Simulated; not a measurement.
# Mo2Se4, BLYP: a self-consistent calculation at fixed positions

Program: an electronic-structure code (development build), plane waves with its own PAW datasets. The cell is a known structure type with other elements put in, then strained and with its atoms displaced. It was generated, and needn't be a real material.

## Input

Lengths are in Å, energies in eV and positions fractional. Keys for the starting density, mixing and convergence are left out.

```yaml
crystal:
  lattice:
    - [1.603054, 2.795311, 0.077755]
    - [-1.678702, 2.838987, 0.223176]
    - [-0.577583, 0.690073, 13.803175]
  atoms:
    - { symbol: Mo, position: [0.266578, 0.412465, 0.244885] }
    - { symbol: Mo, position: [0.686384, 0.712034, 0.754336] }
    - { symbol: Se, position: [0.274682, 0.319414, 0.629951] }
    - { symbol: Se, position: [0.648481, 0.683707, 0.123891] }
    - { symbol: Se, position: [0.322143, 0.341231, 0.887954] }
    - { symbol: Se, position: [0.674005, 0.666945, 0.36806] }
kpoints:
  mp_grid: { grid: [6, 6, 2], shift: [0.5, 0.5, 0.5] }
magnetization:
  spin_polarized: false
scf:
  occupations: { method: fermi_dirac }
  lower_state_search: "off"
hamiltonian:
  pseudopotentials: { kind: paw }
  xc: blyp
basis:
  ecutwfc: 420
```

## Result

- Free energy: -31860.3905 eV per cell, -5310.0651 eV per atom (its zero depends on the PAW datasets)
- Energy extrapolated to zero smearing: -31860.3858 eV per cell
- Valence electrons: 92
- k-points at the start of the run: 36
- Spin: not polarised

Electrons near each atom are the smooth valence density's integral over a sphere (radii in Å: Mo 1.40, Se 1.40). The spheres may overlap, only waves up to 11 Å⁻¹ are summed, and the values aren't ionic charges.

| Atom | Electrons |
|---|---|
| Mo 1 | 12.92 |
| Mo 2 | 12.76 |
| Se 3 | 15.24 |
| Se 4 | 15.29 |
| Se 5 | 15.07 |
| Se 6 | 15.21 |

Long-wave Fourier components of the smooth valence density, as its integral over the cell times exp(-iG·r), in electrons:

| h k l | d, Å | Re | Im |
|---|---|---|---|
| 0 0 1 | 13.709 | 2.59 | -0.99 |
| 0 0 2 | 6.855 | -24.1 | -0.33 |
| 0 0 3 | 4.570 | 2.83 | 2.19 |
| 0 0 4 | 3.427 | -28.8 | 3.02 |
| 0 1 1 | 2.864 | 14.3 | 5.04 |
| 0 1 0 | 2.852 | -27.7 | 3.68 |
| 1 1 0 | 2.806 | -33.7 | -0.90 |
| 1 1 1 | 2.805 | -10.4 | -2.32 |
| 1 0 0 | 2.802 | -20.7 | -2.56 |
| 0 1 2 | 2.758 | 6.56 | -6.42 |
| 1 0 -1 | 2.757 | -16.1 | -2.14 |
| 0 0 5 | 2.742 | -3.46 | 3.56 |
| 1 0 1 | 2.734 | 8.90 | 1.30 |
| 0 1 -1 | 2.725 | -16.0 | -3.69 |

This state isn't known to be the ground state.
